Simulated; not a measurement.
# O2Ga, r2SCAN: a self-consistent calculation at fixed positions

Program: an electronic-structure code (development build), plane waves with its own PAW datasets. The cell is a crystal's, with a point defect. It was generated, and needn't be a real material.

## Input

Lengths are in Å, energies in eV and positions fractional. Keys for the starting density, mixing and convergence are left out.

```yaml
crystal:
  lattice:
    - [2.986822, -0.021694, 0.016775]
    - [-1.512199, 2.555788, -0.037456]
    - [-1.471889, 0.803567, 4.856066]
  atoms:
    - { symbol: O, position: [0.245584, 0.750951, 0.71733] }
    - { symbol: O, position: [0.741582, 0.230003, 0.275554] }
    - { symbol: Ga, position: [0.498547, 0.501291, 0.477136] }
kpoints:
  mp_grid: { grid: [7, 7, 4], shift: [0.0, 0.5, 0.0] }
magnetization:
  spin_polarized: false
scf:
  occupations: { method: fermi_dirac, width: 0.0137 }
  lower_state_search: "off"
hamiltonian:
  pseudopotentials: { kind: paw }
  xc: r2scan
basis:
  ecutwfc: 500
```

## Result

- Free energy: -4925.1394 eV per cell, -1641.7131 eV per atom (its zero depends on the PAW datasets)
- Energy extrapolated to zero smearing: -4925.1369 eV per cell
- Valence electrons: 25
- k-points at the start of the run: 99
- Spin: not polarised

Electrons near each atom are the smooth valence density's integral over a sphere (radii in Å: O 0.95, Ga 1.40). The spheres may overlap, only waves up to 11 Å⁻¹ are summed, and the values aren't ionic charges.

| Atom | Electrons |
|---|---|
| O 1 | 5.51 |
| O 2 | 5.62 |
| Ga 3 | 12.69 |

Long-wave Fourier components of the smooth valence density, as its integral over the cell times exp(-iG·r), in electrons:

| h k l | d, Å | Re | Im |
|---|---|---|---|
| 0 0 1 | 4.873 | -12.6 | -1.60 |
| 1 -1 -1 | 2.543 | -7.10 | 0.94 |
| 1 0 0 | 2.520 | -8.24 | -0.03 |
| 0 1 0 | 2.516 | -7.62 | 0.06 |
| 1 -1 0 | 2.459 | 0.51 | 0.29 |
| 0 0 2 | 2.437 | 0.73 | 1.99 |
| 1 0 -1 | 2.417 | 0.59 | -1.21 |
| 0 1 1 | 2.386 | 0.55 | 0.47 |
| 0 1 -1 | 2.111 | 13.4 | -0.87 |
| 1 0 1 | 2.095 | 13.4 | 1.49 |
| 1 -1 -2 | 2.094 | 13.0 | -2.32 |
| 1 -1 1 | 1.960 | -5.41 | -1.06 |
| 1 0 -2 | 1.928 | -4.39 | 1.85 |
| 0 1 2 | 1.898 | -4.78 | -1.66 |

This state isn't known to be the ground state.
